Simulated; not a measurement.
# Cd8O4Cl4, PBE: a self-consistent calculation at fixed positions

Program: an electronic-structure code (development build), plane waves with its own PAW datasets. The cell is a known structure type with other elements put in, then strained and with its atoms displaced. It was generated, and needn't be a real material.

## Input

Lengths are in Å, energies in eV and positions fractional. Keys for the starting density, mixing and convergence are left out.

```yaml
crystal:
  lattice:
    - [-0.011976, 5.660647, 0.193588]
    - [6.245717, -2.842447, -0.192853]
    - [2.802595, -0.304125, -9.309427]
  atoms:
    - { symbol: Cd, position: [0.484044, 0.483795, 0.03072] }
    - { symbol: Cd, position: [0.009482, 0.522544, 0.489212] }
    - { symbol: Cd, position: [0.60195, 0.993086, 0.74621] }
    - { symbol: Cd, position: [0.447559, 0.028588, 0.259224] }
    - { symbol: Cd, position: [0.114174, 0.90157, 0.890805] }
    - { symbol: Cd, position: [0.255408, 0.105689, 0.599277] }
    - { symbol: Cd, position: [0.855855, 0.084154, 0.114089] }
    - { symbol: Cd, position: [0.734344, 0.881423, 0.396958] }
    - { symbol: O, position: [0.257157, 0.147124, 0.057409] }
    - { symbol: O, position: [0.07005, 0.82012, 0.440372] }
    - { symbol: O, position: [0.748623, 0.856483, 0.937641] }
    - { symbol: O, position: [0.891837, 0.172781, 0.556577] }
    - { symbol: Cl, position: [0.477468, 0.372776, 0.351749] }
    - { symbol: Cl, position: [0.106039, 0.623027, 0.144299] }
    - { symbol: Cl, position: [0.504917, 0.642268, 0.643409] }
    - { symbol: Cl, position: [0.884526, 0.388795, 0.861482] }
kpoints:
  mp_grid: { grid: [4, 3, 2], shift: [0.0, 0.5, 0.5] }
magnetization:
  spin_polarized: false
scf:
  occupations: { method: fermi_dirac }
hamiltonian:
  pseudopotentials: { kind: paw }
  xc: pbe
basis:
  ecutwfc: 420
```

## Result

- Free energy: -72625.3626 eV per cell, -4539.0852 eV per atom (its zero depends on the PAW datasets)
- Energy extrapolated to zero smearing: -72625.3626 eV per cell
- Valence electrons: 212
- k-points at the start of the run: 12
- Spin: not polarised

Electrons near each atom are the smooth valence density's integral over a sphere (radii in Å: Cd 1.40, O 0.95, Cl 1.28). The spheres may overlap, only waves up to 11 Å⁻¹ are summed, and the values aren't ionic charges.

| Atom | Electrons |
|---|---|
| Cd 1 | 18.62 |
| Cd 2 | 19.08 |
| Cd 3 | 18.84 |
| Cd 4 | 18.85 |
| Cd 5 | 18.80 |
| Cd 6 | 18.73 |
| Cd 7 | 18.73 |
| Cd 8 | 18.93 |
| O 9 | 5.58 |
| O 10 | 5.70 |
| O 11 | 5.62 |
| O 12 | 5.56 |
| Cl 13 | 6.22 |
| Cl 14 | 6.19 |
| Cl 15 | 6.21 |
| Cl 16 | 6.17 |

Long-wave Fourier components of the smooth valence density, as its integral over the cell times exp(-iG·r), in electrons:

| h k l | d, Å | Re | Im |
|---|---|---|---|
| 0 0 1 | 9.250 | -3.17 | -5.83 |
| 0 1 0 | 5.947 | 52.2 | 1.44 |
| 0 1 1 | 5.878 | -2.66 | 0.64 |
| 1 0 0 | 5.136 | -2.19 | 4.87 |
| 1 -1 0 | 5.074 | 2.65 | 1.11 |
| 1 -1 -1 | 4.851 | 14.2 | 1.29 |
| 1 0 1 | 4.631 | -1.89 | 6.34 |
| 0 0 2 | 4.625 | 24.7 | -2.40 |
| 0 1 -1 | 4.428 | 3.66 | -7.99 |
| 1 0 -1 | 4.361 | -17.1 | -5.07 |
| 0 1 2 | 4.345 | -75.2 | 5.94 |
| 1 -1 1 | 4.131 | 25.6 | 0.13 |
| 1 -1 -2 | 3.793 | 20.0 | 0.78 |
| 1 0 2 | 3.564 | 22.0 | 1.70 |

This state isn't known to be the ground state.
